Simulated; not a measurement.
# Cs2Cl6Re, PBE: a self-consistent calculation at fixed positions

Program: an electronic-structure code (development build), plane waves with its own PAW datasets. The cell matches entry 1539495 of the Crystallography Open Database, at 0.983 times its volume per atom.

## Input

Lengths are in Å, energies in eV and positions fractional. Keys for the starting density, mixing and convergence are left out.

```yaml
crystal:
  lattice:
    - [0.0, 5.098285, 5.098285]
    - [5.098285, 0.0, 5.098285]
    - [5.098285, 5.098285, 0.0]
  atoms:
    - { symbol: Cs, position: [0.25, 0.25, 0.25] }
    - { symbol: Cs, position: [0.75, 0.75, 0.75] }
    - { symbol: Cl, position: [0.7698, 0.2302, 0.2302] }
    - { symbol: Cl, position: [0.2302, 0.7698, 0.2302] }
    - { symbol: Cl, position: [0.2302, 0.7698, 0.7698] }
    - { symbol: Cl, position: [0.7698, 0.2302, 0.7698] }
    - { symbol: Cl, position: [0.2302, 0.2302, 0.7698] }
    - { symbol: Cl, position: [0.7698, 0.7698, 0.2302] }
    - { symbol: Re, position: [0.0, 0.0, 0.0] }
kpoints:
  mp_grid: { grid: [3, 3, 3], shift: [0.0, 0.0, 0.0] }
magnetization:
  spin_polarized: false
scf:
  occupations: { method: fermi_dirac }
  lower_state_search: "off"
hamiltonian:
  pseudopotentials: { kind: paw }
  xc: pbe
basis:
  ecutwfc: 420
```

## Result

- Free energy: -28698.0058 eV per cell, -3188.6673 eV per atom (its zero depends on the PAW datasets)
- Energy extrapolated to zero smearing: -28697.8296 eV per cell
- Valence electrons: 75
- k-points at the start of the run: 4
- Spin: not polarised

Electrons near each atom are the smooth valence density's integral over a sphere (radii in Å: Cs 1.40, Cl 1.28, Re 1.40). The spheres may overlap, only waves up to 11 Å⁻¹ are summed, and the values aren't ionic charges.

| Atom | Electrons |
|---|---|
| Cs 1 | 6.69 |
| Cs 2 | 6.69 |
| Cl 3 | 6.26 |
| Cl 4 | 6.26 |
| Cl 5 | 6.26 |
| Cl 6 | 6.26 |
| Cl 7 | 6.26 |
| Cl 8 | 6.26 |
| Re 9 | 13.69 |

Long-wave Fourier components of the smooth valence density, as its integral over the cell times exp(-iG·r), in electrons:

| h k l | d, Å | Re | Im |
|---|---|---|---|
| 0 0 1 | 5.887 | 16.8 | 0.00 |
| 0 1 0 | 5.887 | 16.8 | 0.00 |
| 1 0 0 | 5.887 | 16.8 | 0.00 |
| 1 1 1 | 5.887 | 16.8 | 0.00 |
| 0 1 1 | 5.098 | 11.4 | 0.00 |
| 1 0 1 | 5.098 | 11.4 | 0.00 |
| 1 1 0 | 5.098 | 11.4 | 0.00 |
| 0 1 -1 | 3.605 | 9.50 | 0.00 |
| 1 0 -1 | 3.605 | 9.50 | 0.00 |
| 1 1 2 | 3.605 | 9.50 | 0.00 |
| 1 -1 0 | 3.605 | 9.50 | 0.00 |
| 1 2 1 | 3.605 | 9.50 | 0.00 |
| 2 1 1 | 3.605 | 9.50 | 0.00 |
| 0 1 2 | 3.074 | 7.45 | 0.00 |

This state isn't known to be the ground state.
